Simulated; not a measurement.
# Mg4Be4, a composed functional: a self-consistent calculation at fixed positions

Program: an electronic-structure code (development build), plane waves with its own PAW datasets. The cell is a known structure type with other elements put in, at an estimated volume. It was generated, and needn't be a real material.

## Input

Lengths are in Å, energies in eV and positions fractional. Keys for the starting density, mixing and convergence are left out.

```yaml
crystal:
  lattice:
    - [5.329926, 0.0, 0.0]
    - [0.0, 4.805924, 0.0]
    - [0.0, 0.0, 3.140379]
  atoms:
    - { symbol: Mg, position: [0.25, 0.0, 0.25] }
    - { symbol: Mg, position: [0.75, 0.0, 0.75] }
    - { symbol: Mg, position: [0.75, 0.5, 0.75] }
    - { symbol: Mg, position: [0.25, 0.5, 0.25] }
    - { symbol: Be, position: [0.6, 0.25, 0.25] }
    - { symbol: Be, position: [0.4, 0.75, 0.75] }
    - { symbol: Be, position: [0.1, 0.25, 0.75] }
    - { symbol: Be, position: [0.9, 0.75, 0.25] }
kpoints:
  mp_grid: { grid: [4, 4, 6], shift: [0.0, 0.0, 0.0] }
magnetization:
  spin_polarized: false
scf:
  occupations: { method: fermi_dirac }
  lower_state_search: "off"
hamiltonian:
  pseudopotentials: { kind: paw }
  xc: { exchange: r2scan, correlation: pbe }
basis:
  ecutwfc: 500
```

## Result

- Free energy: -8061.1859 eV per cell, -1007.6482 eV per atom (its zero depends on the PAW datasets)
- Energy extrapolated to zero smearing: -8061.1495 eV per cell
- Valence electrons: 48
- k-points at the start of the run: 36
- Spin: not polarised

Electrons near each atom are the smooth valence density's integral over a sphere (radii in Å: Mg 1.40, Be 1.31). The spheres may overlap, only waves up to 11 Å⁻¹ are summed, and the values aren't ionic charges.

| Atom | Electrons |
|---|---|
| Mg 1 | 10.05 |
| Mg 2 | 10.05 |
| Mg 3 | 10.05 |
| Mg 4 | 10.05 |
| Be 5 | 2.31 |
| Be 6 | 2.31 |
| Be 7 | 2.31 |
| Be 8 | 2.31 |

Long-wave Fourier components of the smooth valence density, as its integral over the cell times exp(-iG·r), in electrons:

| h k l | d, Å | Re | Im |
|---|---|---|---|
| 1 0 1 | 2.706 | -26.1 | 0.00 |
| 1 0 -1 | 2.706 | 26.1 | 0.00 |
| 2 0 0 | 2.665 | -26.5 | 0.00 |
| 0 2 0 | 2.403 | 24.4 | 0.00 |
| 1 1 1 | 2.358 | 0.63 | 0.00 |
| 1 1 -1 | 2.358 | -0.63 | 0.00 |
| 1 -1 1 | 2.358 | -0.63 | 0.00 |
| 1 -1 -1 | 2.358 | 0.63 | 0.00 |
| 2 1 0 | 2.331 | -0.72 | 0.00 |
| 2 -1 0 | 2.331 | 0.72 | 0.00 |
| 1 2 1 | 1.797 | -21.1 | 0.00 |
| 1 2 -1 | 1.797 | 21.1 | 0.00 |
| 1 -2 1 | 1.797 | -21.1 | 0.00 |
| 1 -2 -1 | 1.797 | 21.1 | 0.00 |

This state isn't known to be the ground state.
